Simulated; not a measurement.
# Ga2Dy, PBE: a self-consistent calculation at fixed positions

Program: an electronic-structure code (development build), plane waves with its own PAW datasets. The cell is a known structure type with other elements put in, then strained and with its atoms displaced. It was generated, and needn't be a real material.

## Input

Lengths are in Å, energies in eV and positions fractional. Keys for the starting density, mixing and convergence are left out.

```yaml
crystal:
  lattice:
    - [3.735577, -0.00602, 0.015871]
    - [-1.873002, 3.228891, -0.001819]
    - [0.018724, 0.008333, 4.382844]
  atoms:
    - { symbol: Ga, position: [0.348117, 0.686153, 0.503877] }
    - { symbol: Ga, position: [0.672471, 0.333196, 0.498699] }
    - { symbol: Dy, position: [0.993144, 0.986049, 0.99795] }
kpoints:
  mp_grid: { grid: [6, 6, 4], shift: [0.5, 0.5, 0.5] }
magnetization:
  spin_polarized: false
scf:
  occupations: { method: fermi_dirac }
  lower_state_search: "off"
hamiltonian:
  pseudopotentials: { kind: paw }
  xc: pbe
basis:
  ecutwfc: 420
```

## Result

- Free energy: -18167.9360 eV per cell, -6055.9787 eV per atom (its zero depends on the PAW datasets)
- Energy extrapolated to zero smearing: -18167.5617 eV per cell
- Valence electrons: 46
- k-points at the start of the run: 72
- Spin: not polarised

Electrons near each atom are the smooth valence density's integral over a sphere (radii in Å: Ga 1.40, Dy 1.40). The spheres may overlap, only waves up to 11 Å⁻¹ are summed, and the values aren't ionic charges.

| Atom | Electrons |
|---|---|
| Ga 1 | 12.99 |
| Ga 2 | 12.99 |
| Dy 3 | 18.02 |

Long-wave Fourier components of the smooth valence density, as its integral over the cell times exp(-iG·r), in electrons:

| h k l | d, Å | Re | Im |
|---|---|---|---|
| 0 0 1 | 4.383 | -5.89 | 0.38 |
| 1 -1 0 | 3.237 | 3.25 | -0.56 |
| 1 0 0 | 3.228 | 3.35 | 1.22 |
| 0 1 0 | 3.226 | 4.81 | 1.69 |
| 1 0 1 | 2.611 | 20.3 | -0.03 |
| 1 -1 1 | 2.611 | 20.0 | -0.46 |
| 0 1 1 | 2.603 | 18.5 | 0.64 |
| 1 -1 -1 | 2.597 | 20.4 | -0.61 |
| 0 1 -1 | 2.593 | 18.9 | 0.43 |
| 1 0 -1 | 2.588 | 19.8 | -0.14 |
| 0 0 2 | 2.191 | 24.3 | 0.01 |
| 2 -1 0 | 1.868 | 20.9 | -0.90 |
| 1 -2 0 | 1.866 | 20.7 | -0.32 |
| 1 1 0 | 1.861 | 20.6 | -0.57 |

This state isn't known to be the ground state.
